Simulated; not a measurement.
# RuSc, PBE: a self-consistent calculation at fixed positions

Program: an electronic-structure code (development build), plane waves with its own PAW datasets. The system is an isolated atom, molecule or cluster in a periodic box.

## Input

Lengths are in Å, energies in eV and positions fractional. Keys for the starting density, mixing and convergence are left out.

```yaml
crystal:
  lattice:
    - [12.968761, 0.0, 0.0]
    - [0.0, 10.834967, 0.0]
    - [0.0, 0.0, 11.490432]
  atoms:
    - { symbol: Ru, position: [0.376847907, 0.545706127, 0.561961416], spin: -4.0 }
    - { symbol: Sc, position: [0.623152093, 0.454293873, 0.438038584], spin: 0.0 }
kpoints:
  mp_grid: { grid: [1, 1, 1], shift: [0.0, 0.0, 0.0] }
magnetization:
  spin_polarized: true
scf:
  occupations: { method: gaussian, width: 0.0268 }
  lower_state_search: "off"
hamiltonian:
  pseudopotentials: { kind: paw }
  xc: pbe
basis:
  ecutwfc: 420
```

## Result

- Free energy: -8004.5714 eV per cell, -4002.2857 eV per atom (its zero depends on the PAW datasets)
- Valence electrons: 27
- Spin: collinear
- Total spin moment of the cell: about -5.0 μB

Electrons near each atom are the smooth valence density's integral over a sphere (radii in Å: Ru 1.40, Sc 1.40). The spheres may overlap, only waves up to 11 Å⁻¹ are summed, and the values aren't ionic charges. The spin moments are the program's own, from other spheres that don't overlap.

| Atom | Electrons | Spin moment, μB |
|---|---|---|
| Ru 1 | 14.46 | -3.06 |
| Sc 2 | 9.26 | -1.08 |

Long-wave Fourier components of the smooth valence density, as its integral over the cell times exp(-iG·r), in electrons:

| h k l | d, Å | Re | Im |
|---|---|---|---|
| 1 0 0 | 12.969 | -18.7 | -3.64 |
| 0 0 1 | 11.490 | -23.8 | 1.98 |
| 0 1 0 | 10.835 | -24.6 | 1.47 |
| 1 0 1 | 8.600 | 23.1 | 1.92 |
| 1 0 -1 | 8.600 | 10.0 | 4.66 |
| 1 1 0 | 8.315 | 21.9 | 2.38 |
| 1 -1 0 | 8.315 | 12.2 | 4.42 |
| 0 1 1 | 7.883 | 19.2 | -3.17 |
| 0 1 -1 | 7.883 | 24.4 | 0.52 |
| 1 1 1 | 6.736 | -23.6 | -0.49 |
| 1 1 -1 | 6.736 | -15.3 | -3.80 |
| 1 -1 1 | 6.736 | -18.6 | -3.09 |
| 1 -1 -1 | 6.736 | -3.05 | -4.87 |
| 2 0 0 | 6.484 | 0.76 | 4.86 |

This state isn't known to be the ground state.
